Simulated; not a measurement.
# Li2Nb2O6, PBE: a self-consistent calculation at fixed positions

Program: an electronic-structure code (development build), plane waves with its own PAW datasets. The cell matches entry 2101180 of the Crystallography Open Database, at 1.044 times its volume per atom.

## Input

Lengths are in Å, energies in eV and positions fractional. Keys for the starting density, mixing and convergence are left out.

```yaml
crystal:
  lattice:
    - [5.369245, 0.0, 0.0]
    - [-2.684623, 4.649906, 0.0]
    - [-2.684623, 1.549969, 4.682698]
  atoms:
    - { symbol: Li, position: [0.25, 0.75, 0.75] }
    - { symbol: Li, position: [0.75, 0.25, 0.25] }
    - { symbol: Nb, position: [0.0, 0.0, 0.0] }
    - { symbol: Nb, position: [0.5, 0.5, 0.5] }
    - { symbol: O, position: [0.1431, 0.25, 0.2499] }
    - { symbol: O, position: [0.75, 0.6432, 0.2499] }
    - { symbol: O, position: [0.3568, 0.8569, 0.2499] }
    - { symbol: O, position: [0.8569, 0.75, 0.7501] }
    - { symbol: O, position: [0.25, 0.3568, 0.7501] }
    - { symbol: O, position: [0.6432, 0.1431, 0.7501] }
kpoints:
  mp_grid: { grid: [4, 4, 4], shift: [0.0, 0.0, 0.5] }
magnetization:
  spin_polarized: false
scf:
  occupations: { method: fermi_dirac }
  lower_state_search: "off"
hamiltonian:
  pseudopotentials: { kind: paw }
  xc: pbe
basis:
  ecutwfc: 420
```

## Result

- Free energy: -12928.9351 eV per cell, -1292.8935 eV per atom (its zero depends on the PAW datasets)
- Energy extrapolated to zero smearing: -12928.9351 eV per cell
- Valence electrons: 68
- k-points at the start of the run: 12
- Spin: not polarised

Electrons near each atom are the smooth valence density's integral over a sphere (radii in Å: Li 1.40, Nb 1.40, O 0.95). The spheres may overlap, only waves up to 11 Å⁻¹ are summed, and the values aren't ionic charges.

| Atom | Electrons |
|---|---|
| Li 1 | 2.79 |
| Li 2 | 2.79 |
| Nb 3 | 11.71 |
| Nb 4 | 11.71 |
| O 5 | 5.72 |
| O 6 | 5.72 |
| O 7 | 5.72 |
| O 8 | 5.72 |
| O 9 | 5.72 |
| O 10 | 5.72 |

Long-wave Fourier components of the smooth valence density, as its integral over the cell times exp(-iG·r), in electrons:

| h k l | d, Å | Re | Im |
|---|---|---|---|
| 0 0 1 | 4.683 | 0.02 | 0.00 |
| 0 1 1 | 3.877 | 18.1 | 0.00 |
| 1 0 -1 | 3.877 | 18.1 | 0.00 |
| 1 -1 0 | 3.877 | 18.1 | 0.00 |
| 0 1 -1 | 2.803 | 10.9 | 0.00 |
| 1 0 1 | 2.803 | 10.9 | 0.00 |
| 1 -1 -2 | 2.803 | 10.9 | 0.00 |
| 1 1 0 | 2.685 | 3.87 | 0.00 |
| 1 -2 -1 | 2.685 | 3.87 | 0.00 |
| 2 -1 -1 | 2.685 | 3.87 | 0.00 |
| 0 0 2 | 2.341 | -15.6 | 0.00 |
| 1 1 -1 | 2.329 | 16.2 | 0.00 |
| 1 1 1 | 2.329 | -16.2 | 0.00 |
| 1 -2 0 | 2.329 | -16.2 | 0.00 |

This state isn't known to be the ground state.
